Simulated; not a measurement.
# AuZn2Cu, PBE: a self-consistent calculation at fixed positions

Program: an electronic-structure code (development build), plane waves with its own PAW datasets. The cell is strained, with displaced atoms. It was generated, and needn't be a real material.

## Input

Lengths are in Å, energies in eV and positions fractional. Keys for the starting density, mixing and convergence are left out.

```yaml
crystal:
  lattice:
    - [-0.089595, 3.065674, 2.961538]
    - [2.945958, 0.002983, 2.86896]
    - [2.93484, 2.961978, 0.014101]
  atoms:
    - { symbol: Au, position: [0.94714, 0.06665, 0.994115] }
    - { symbol: Zn, position: [0.262618, 0.253159, 0.237424] }
    - { symbol: Zn, position: [0.716893, 0.763062, 0.760744] }
    - { symbol: Cu, position: [0.449149, 0.494511, 0.519497] }
kpoints:
  mp_grid: { grid: [5, 5, 5], shift: [0.5, 0.5, 0.5] }
magnetization:
  spin_polarized: false
scf:
  occupations: { method: fermi_dirac }
  lower_state_search: "off"
hamiltonian:
  pseudopotentials: { kind: paw }
  xc: pbe
basis:
  ecutwfc: 420
```

## Result

- Free energy: -26412.4325 eV per cell, -6603.1081 eV per atom (its zero depends on the PAW datasets)
- Energy extrapolated to zero smearing: -26412.4165 eV per cell
- Valence electrons: 62
- k-points at the start of the run: 63
- Spin: not polarised

Electrons near each atom are the smooth valence density's integral over a sphere (radii in Å: Au 1.40, Zn 1.40, Cu 1.40). The spheres may overlap, only waves up to 11 Å⁻¹ are summed, and the values aren't ionic charges.

| Atom | Electrons |
|---|---|
| Au 1 | 18.25 |
| Zn 2 | 11.74 |
| Zn 3 | 11.78 |
| Cu 4 | 18.80 |

Long-wave Fourier components of the smooth valence density, as its integral over the cell times exp(-iG·r), in electrons:

| h k l | d, Å | Re | Im |
|---|---|---|---|
| 1 0 0 | 3.537 | -4.85 | -0.72 |
| 1 1 1 | 3.398 | -1.32 | -4.16 |
| 0 1 0 | 3.391 | -2.99 | -5.83 |
| 0 0 1 | 3.377 | -1.02 | 2.36 |
| 1 0 1 | 3.010 | 8.43 | 5.94 |
| 0 1 1 | 2.983 | 8.57 | -4.88 |
| 1 1 0 | 2.906 | 8.32 | 3.79 |
| 1 -1 0 | 2.154 | 30.5 | 10.3 |
| 2 1 1 | 2.128 | 30.7 | 9.49 |
| 1 0 -1 | 2.109 | 30.9 | 8.04 |
| 1 1 2 | 2.085 | 32.3 | 1.51 |
| 1 2 1 | 2.055 | 30.7 | -0.66 |
| 0 1 -1 | 2.055 | 31.0 | -2.14 |
| 2 0 1 | 1.847 | -2.12 | -1.00 |

This state isn't known to be the ground state.
